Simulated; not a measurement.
# Na2P2F10, a composed functional: a self-consistent calculation at fixed positions

Program: an electronic-structure code (development build), plane waves with its own PAW datasets. The cell is a known structure type with other elements put in, at an estimated volume, with no exact symmetry. It was generated, and needn't be a real material.

## Input

Lengths are in Å, energies in eV and positions fractional. Keys for the starting density, mixing and convergence are left out.

```yaml
crystal:
  lattice:
    - [3.99336962, 3.90629196, -0.22594115]
    - [4.04512617, -3.95942209, -0.12431672]
    - [4.05981232, 0.06553877, -7.49470305]
  atoms:
    - { symbol: Na, position: [0.760987, 0.260997, 0.489151] }
    - { symbol: Na, position: [0.210096, 0.792188, 0.985377] }
    - { symbol: P, position: [0.856753, 0.626167, 0.76191] }
    - { symbol: P, position: [0.599319, 0.893101, 0.289688] }
    - { symbol: F, position: [0.021821, 0.40098, 0.268837] }
    - { symbol: F, position: [0.446318, 0.108234, 0.744895] }
    - { symbol: F, position: [0.888328, 0.824715, 0.582575] }
    - { symbol: F, position: [0.883996, 0.922404, 0.111344] }
    - { symbol: F, position: [0.085892, 0.551852, 0.848688] }
    - { symbol: F, position: [0.568886, 0.081255, 0.351164] }
    - { symbol: F, position: [0.781809, 0.371664, 0.754128] }
    - { symbol: F, position: [0.349171, 0.822302, 0.215482] }
    - { symbol: F, position: [0.520682, 0.499357, 0.976341] }
    - { symbol: F, position: [0.547058, 0.526759, 0.47228] }
kpoints:
  mp_grid: { grid: [4, 4, 3], shift: [0.0, 0.5, 0.5] }
magnetization:
  spin_polarized: false
scf:
  occupations: { method: gaussian, width: 0.0168 }
  lower_state_search: "off"
hamiltonian:
  pseudopotentials: { kind: paw }
  xc: { exchange: { b88: 0.68, rpw86: 0.32 }, correlation: pbesol }
basis:
  ecutwfc: 420
```

## Result

- Free energy: -12640.3359 eV per cell, -902.8811 eV per atom (its zero depends on the PAW datasets)
- Energy extrapolated to zero smearing: -12640.3348 eV per cell
- Valence electrons: 98
- k-points at the start of the run: 24
- Spin: not polarised

Electrons near each atom are the smooth valence density's integral over a sphere (radii in Å: Na 1.40, P 1.39, F 0.96). The spheres may overlap, only waves up to 11 Å⁻¹ are summed, and the values aren't ionic charges.

| Atom | Electrons |
|---|---|
| Na 1 | 9.35 |
| Na 2 | 8.52 |
| P 3 | 8.27 |
| P 4 | 8.19 |
| F 5 | 6.70 |
| F 6 | 6.66 |
| F 7 | 6.86 |
| F 8 | 6.74 |
| F 9 | 6.71 |
| F 10 | 7.00 |
| F 11 | 6.82 |
| F 12 | 6.63 |
| F 13 | 6.61 |
| F 14 | 6.62 |

Long-wave Fourier components of the smooth valence density, as its integral over the cell times exp(-iG·r), in electrons:

| h k l | d, Å | Re | Im |
|---|---|---|---|
| 0 0 1 | 7.309 | -0.66 | -0.63 |
| 1 0 1 | 5.309 | 2.80 | -16.2 |
| 0 1 1 | 5.306 | 1.97 | 3.73 |
| 0 1 0 | 5.250 | -5.22 | 5.71 |
| 1 0 0 | 5.125 | -3.62 | 12.7 |
| 1 1 1 | 4.018 | 0.36 | -1.21 |
| 1 -1 0 | 3.932 | -21.0 | -8.49 |
| 1 0 2 | 3.771 | 0.06 | -4.89 |
| 0 1 2 | 3.722 | 4.04 | -5.64 |
| 0 1 -1 | 3.664 | -5.85 | 24.9 |
| 0 0 2 | 3.655 | -1.54 | 6.71 |
| 1 1 2 | 3.597 | 37.3 | 2.10 |
| 1 0 -1 | 3.578 | 9.20 | -22.7 |
| 1 -1 1 | 3.501 | 18.2 | 1.04 |

This state isn't known to be the ground state.
